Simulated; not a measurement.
# Ru2H8K4, BLYP: a self-consistent calculation at fixed positions

Program: an electronic-structure code (development build), plane waves with its own PAW datasets. The cell is a known structure type with other elements put in, then strained and with its atoms displaced. It was generated, and needn't be a real material.

## Input

Lengths are in Å, energies in eV and positions fractional. Keys for the starting density, mixing and convergence are left out.

```yaml
crystal:
  lattice:
    - [5.537488, 0.011488, 0.000935]
    - [0.011488, 5.48854, -0.014937]
    - [0.001354, -0.021634, 8.010663]
  atoms:
    - { symbol: Ru, position: [0.999228, 0.984041, 0.020928] }
    - { symbol: Ru, position: [0.536368, 0.493321, 0.484619] }
    - { symbol: H, position: [0.20571, 0.208108, 0.019023] }
    - { symbol: H, position: [0.307786, 0.707239, 0.506949] }
    - { symbol: H, position: [0.804041, 0.808863, 0.996752] }
    - { symbol: H, position: [0.699964, 0.316494, 0.482375] }
    - { symbol: H, position: [0.00281, 0.995774, 0.204743] }
    - { symbol: H, position: [0.518785, 0.498426, 0.701362] }
    - { symbol: H, position: [0.517072, 0.489479, 0.292166] }
    - { symbol: H, position: [0.991398, 0.018745, 0.820903] }
    - { symbol: K, position: [0.006714, 0.508792, 0.232235] }
    - { symbol: K, position: [0.980391, 0.513942, 0.749217] }
    - { symbol: K, position: [0.511439, 0.989051, 0.256742] }
    - { symbol: K, position: [0.520698, 4.6e-05, 0.75291] }
kpoints:
  mp_grid: { grid: [3, 4, 3], shift: [0.0, 0.0, 0.0] }
magnetization:
  spin_polarized: false
scf:
  occupations: { method: tetrahedron }
  lower_state_search: "off"
hamiltonian:
  pseudopotentials: { kind: paw }
  xc: blyp
basis:
  ecutwfc: 420
```

## Result

- Free energy: -18080.6980 eV per cell, -1291.4784 eV per atom (its zero depends on the PAW datasets)
- Valence electrons: 76
- k-points at the start of the run: 19
- Spin: not polarised

Electrons near each atom are the smooth valence density's integral over a sphere (radii in Å: Ru 1.40, H 0.66, K 1.40). The spheres may overlap, only waves up to 11 Å⁻¹ are summed, and the values aren't ionic charges.

| Atom | Electrons |
|---|---|
| Ru 1 | 15.68 |
| Ru 2 | 15.64 |
| H 3 | 0.70 |
| H 4 | 0.68 |
| H 5 | 0.85 |
| H 6 | 1.01 |
| H 7 | 0.84 |
| H 8 | 0.70 |
| H 9 | 0.79 |
| H 10 | 0.74 |
| K 11 | 7.87 |
| K 12 | 7.85 |
| K 13 | 7.87 |
| K 14 | 7.85 |

Long-wave Fourier components of the smooth valence density, as its integral over the cell times exp(-iG·r), in electrons:

| h k l | d, Å | Re | Im |
|---|---|---|---|
| 0 0 1 | 8.011 | 0.75 | -3.51 |
| 1 0 0 | 5.537 | 0.29 | 5.40 |
| 0 1 0 | 5.488 | -0.08 | 2.17 |
| 1 0 1 | 4.556 | 26.8 | -3.36 |
| 1 0 -1 | 4.554 | 29.4 | -2.40 |
| 0 1 -1 | 4.539 | 26.4 | 2.12 |
| 0 1 1 | 4.516 | 26.7 | 1.12 |
| 0 0 2 | 4.005 | -1.30 | -1.37 |
| 1 1 0 | 3.906 | 2.62 | -0.04 |
| 1 -1 0 | 3.890 | 2.54 | -4.10 |
| 1 1 -1 | 3.516 | -3.68 | 6.06 |
| 1 1 1 | 3.506 | -3.66 | 1.06 |
| 1 -1 1 | 3.505 | 3.84 | -0.42 |
| 1 -1 -1 | 3.494 | 2.81 | 4.50 |

This state isn't known to be the ground state.
